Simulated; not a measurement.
# Mg2B2Ga, r2SCAN: a self-consistent calculation at fixed positions

Program: an electronic-structure code (development build), plane waves with its own PAW datasets. The cell is a known structure type with other elements put in, at an estimated volume. It was generated, and needn't be a real material.

## Input

Lengths are in Å, energies in eV and positions fractional. Keys for the starting density, mixing and convergence are left out.

```yaml
crystal:
  lattice:
    - [3.73413, 0.0, 0.0]
    - [0.0, 3.73413, 0.0]
    - [0.0, 0.0, 5.065238]
  atoms:
    - { symbol: Mg, position: [0.0, 0.5, 0.5] }
    - { symbol: Mg, position: [0.5, 0.0, 0.5] }
    - { symbol: B, position: [0.5, 0.5, 0.24] }
    - { symbol: B, position: [0.5, 0.5, 0.76] }
    - { symbol: Ga, position: [0.0, 0.0, 0.0] }
kpoints:
  mp_grid: { grid: [5, 5, 4], shift: [0.0, 0.0, 0.5] }
magnetization:
  spin_polarized: false
scf:
  occupations: { method: fermi_dirac, width: 0.0145 }
  lower_state_search: "off"
hamiltonian:
  pseudopotentials: { kind: paw }
  xc: r2scan
basis:
  ecutwfc: 500
```

## Result

- Free energy: -7950.7246 eV per cell, -1590.1449 eV per atom (its zero depends on the PAW datasets)
- Energy extrapolated to zero smearing: -7950.7237 eV per cell
- Valence electrons: 39
- k-points at the start of the run: 12
- Spin: not polarised

Electrons near each atom are the smooth valence density's integral over a sphere (radii in Å: Mg 1.40, B 1.15, Ga 1.40). The spheres may overlap, only waves up to 11 Å⁻¹ are summed, and the values aren't ionic charges.

| Atom | Electrons |
|---|---|
| Mg 1 | 9.53 |
| Mg 2 | 9.53 |
| B 3 | 2.53 |
| B 4 | 2.53 |
| Ga 5 | 11.70 |

Long-wave Fourier components of the smooth valence density, as its integral over the cell times exp(-iG·r), in electrons:

| h k l | d, Å | Re | Im |
|---|---|---|---|
| 0 0 1 | 5.065 | -5.73 | 0.00 |
| 0 1 0 | 3.734 | 6.37 | 0.00 |
| 1 0 0 | 3.734 | 6.37 | 0.00 |
| 0 1 1 | 3.006 | 9.04 | 0.00 |
| 0 1 -1 | 3.006 | 9.04 | 0.00 |
| 1 0 1 | 3.006 | 9.04 | 0.00 |
| 1 0 -1 | 3.006 | 9.04 | 0.00 |
| 1 1 0 | 2.640 | -2.95 | 0.00 |
| 1 -1 0 | 2.640 | -2.95 | 0.00 |
| 0 0 2 | 2.533 | 19.2 | 0.00 |
| 1 1 1 | 2.341 | 20.4 | 0.00 |
| 1 1 -1 | 2.341 | 20.4 | 0.00 |
| 1 -1 1 | 2.341 | 20.4 | 0.00 |
| 1 -1 -1 | 2.341 | 20.4 | 0.00 |

This state isn't known to be the ground state.
